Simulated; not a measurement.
# B4P2, a composed functional: a self-consistent calculation at fixed positions

Program: an electronic-structure code (development build), plane waves with its own PAW datasets. The cell is a known structure type with other elements put in, then strained and with its atoms displaced. It was generated, and needn't be a real material.

## Input

Lengths are in Å, energies in eV and positions fractional. Keys for the starting density, mixing and convergence are left out.

```yaml
crystal:
  lattice:
    - [4.078608, 0.02324, -0.003111]
    - [2.014999, -4.468266, -0.006573]
    - [0.002976, -0.004589, -3.863103]
  atoms:
    - { symbol: B, position: [0.473498, 0.132241, 0.764378] }
    - { symbol: B, position: [0.641002, 0.674905, 0.293581] }
    - { symbol: P, position: [0.027392, 0.80999, 0.698153] }
    - { symbol: P, position: [0.915171, 0.133013, 0.252287] }
    - { symbol: B, position: [0.771261, 0.427057, 0.859907] }
    - { symbol: B, position: [0.286516, 0.509799, 0.154133] }
kpoints:
  mp_grid: { grid: [5, 4, 5], shift: [0.0, 0.5, 0.0] }
magnetization:
  spin_polarized: false
scf:
  occupations: { method: fermi_dirac }
  lower_state_search: "off"
hamiltonian:
  pseudopotentials: { kind: paw }
  xc: { exchange: rpw86, correlation: pbe }
basis:
  ecutwfc: 420
```

## Result

- Free energy: -2160.6241 eV per cell, -360.1040 eV per atom (its zero depends on the PAW datasets)
- Energy extrapolated to zero smearing: -2160.5842 eV per cell
- Valence electrons: 22
- k-points at the start of the run: 50
- Spin: not polarised

Electrons near each atom are the smooth valence density's integral over a sphere (radii in Å: B 1.15, P 1.39). The spheres may overlap, only waves up to 11 Å⁻¹ are summed, and the values aren't ionic charges.

| Atom | Electrons |
|---|---|
| B 1 | 2.32 |
| B 2 | 2.42 |
| P 3 | 4.59 |
| P 4 | 4.65 |
| B 5 | 2.60 |
| B 6 | 2.47 |

Long-wave Fourier components of the smooth valence density, as its integral over the cell times exp(-iG·r), in electrons:

| h k l | d, Å | Re | Im |
|---|---|---|---|
| 0 1 0 | 4.480 | -0.21 | 0.11 |
| 0 0 1 | 3.863 | 0.98 | -0.18 |
| 1 0 0 | 3.728 | 1.66 | 1.96 |
| 1 1 0 | 3.696 | 2.68 | 0.86 |
| 0 1 1 | 2.929 | -1.57 | -0.14 |
| 0 1 -1 | 2.922 | -1.25 | -2.18 |
| 1 0 1 | 2.683 | -0.26 | -0.04 |
| 1 0 -1 | 2.682 | -0.53 | -0.06 |
| 1 1 1 | 2.674 | -1.18 | -1.15 |
| 1 1 -1 | 2.668 | 1.58 | 0.87 |
| 1 -1 0 | 2.422 | 0.45 | -0.30 |
| 1 2 0 | 2.397 | -0.32 | 0.60 |
| 0 2 0 | 2.240 | 0.10 | -0.92 |
| 1 -1 -1 | 2.053 | -2.16 | 1.04 |

This state isn't known to be the ground state.
